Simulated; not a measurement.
# BaSb2O6, a composed functional: a self-consistent calculation at fixed positions

Program: an electronic-structure code (development build), plane waves with its own PAW datasets. The cell matches entry 2009658 of the Crystallography Open Database, at 0.989 times its volume per atom.

## Input

Lengths are in Å, energies in eV and positions fractional. Keys for the starting density, mixing and convergence are left out.

```yaml
crystal:
  lattice:
    - [2.642278, 4.576558, 0.0]
    - [-2.642278, 4.576558, 0.0]
    - [0.0, 0.0, 5.739517]
  atoms:
    - { symbol: Ba, position: [0.0, 0.0, 0.0] }
    - { symbol: Sb, position: [0.33333, 0.33334, 0.5] }
    - { symbol: Sb, position: [0.66667, 0.66666, 0.5] }
    - { symbol: O, position: [0.3875, 0.6125, 0.3159] }
    - { symbol: O, position: [0.0, 0.3875, 0.3159] }
    - { symbol: O, position: [0.6125, 0.0, 0.3159] }
    - { symbol: O, position: [0.0, 0.6125, 0.6841] }
    - { symbol: O, position: [0.6125, 0.3875, 0.6841] }
    - { symbol: O, position: [0.3875, 0.0, 0.6841] }
kpoints:
  mp_grid: { grid: [2, 2, 2], shift: [0, 0, 0] }
magnetization:
  spin_polarized: false
scf:
  occupations: { method: fermi_dirac }
hamiltonian:
  pseudopotentials: { kind: paw }
  xc: { exchange: pbe, correlation: pbe, exx: { coeff: 0.312 } }
basis:
  ecutwfc: 420
```

## Result

The hybrid ran on the mesh above. Its free energy and density were then corrected to a 4×4×3 mesh, by adding the change that a PBE run showed between the two meshes.

- Free energy: -22337.5131 eV per cell, -2481.9459 eV per atom (its zero depends on the PAW datasets)
- Valence electrons: 76
- k-points at the start of the run: 4
- Spin: not polarised

Electrons near each atom are the smooth valence density's integral over a sphere (radii in Å: Ba 1.40, Sb 1.40, O 0.95). The spheres may overlap, only waves up to 11 Å⁻¹ are summed, and the values aren't ionic charges.

| Atom | Electrons |
|---|---|
| Ba 1 | 7.31 |
| Sb 2 | 14.27 |
| Sb 3 | 14.27 |
| O 4 | 5.86 |
| O 5 | 5.86 |
| O 6 | 5.86 |
| O 7 | 5.86 |
| O 8 | 5.86 |
| O 9 | 5.86 |

Long-wave Fourier components of the smooth valence density, as its integral over the cell times exp(-iG·r), in electrons:

| h k l | d, Å | Re | Im |
|---|---|---|---|
| 0 0 1 | 5.739 | -31.3 | 0.00 |
| 0 1 0 | 4.577 | -10.9 | 0.00 |
| 1 0 0 | 4.577 | -10.9 | 0.00 |
| 1 1 0 | 4.577 | -10.9 | 0.00 |
| 0 1 1 | 3.578 | 16.4 | 0.00 |
| 0 1 -1 | 3.578 | 16.4 | 0.00 |
| 1 0 1 | 3.578 | 16.4 | 0.00 |
| 1 0 -1 | 3.578 | 16.4 | 0.00 |
| 1 1 1 | 3.578 | 16.4 | 0.00 |
| 1 1 -1 | 3.578 | 16.4 | 0.00 |
| 0 0 2 | 2.870 | 2.03 | 0.00 |
| 1 -1 0 | 2.642 | 6.91 | 0.00 |
| 1 2 0 | 2.642 | 6.91 | 0.00 |
| 2 1 0 | 2.642 | 6.91 | 0.00 |

This state isn't known to be the ground state.
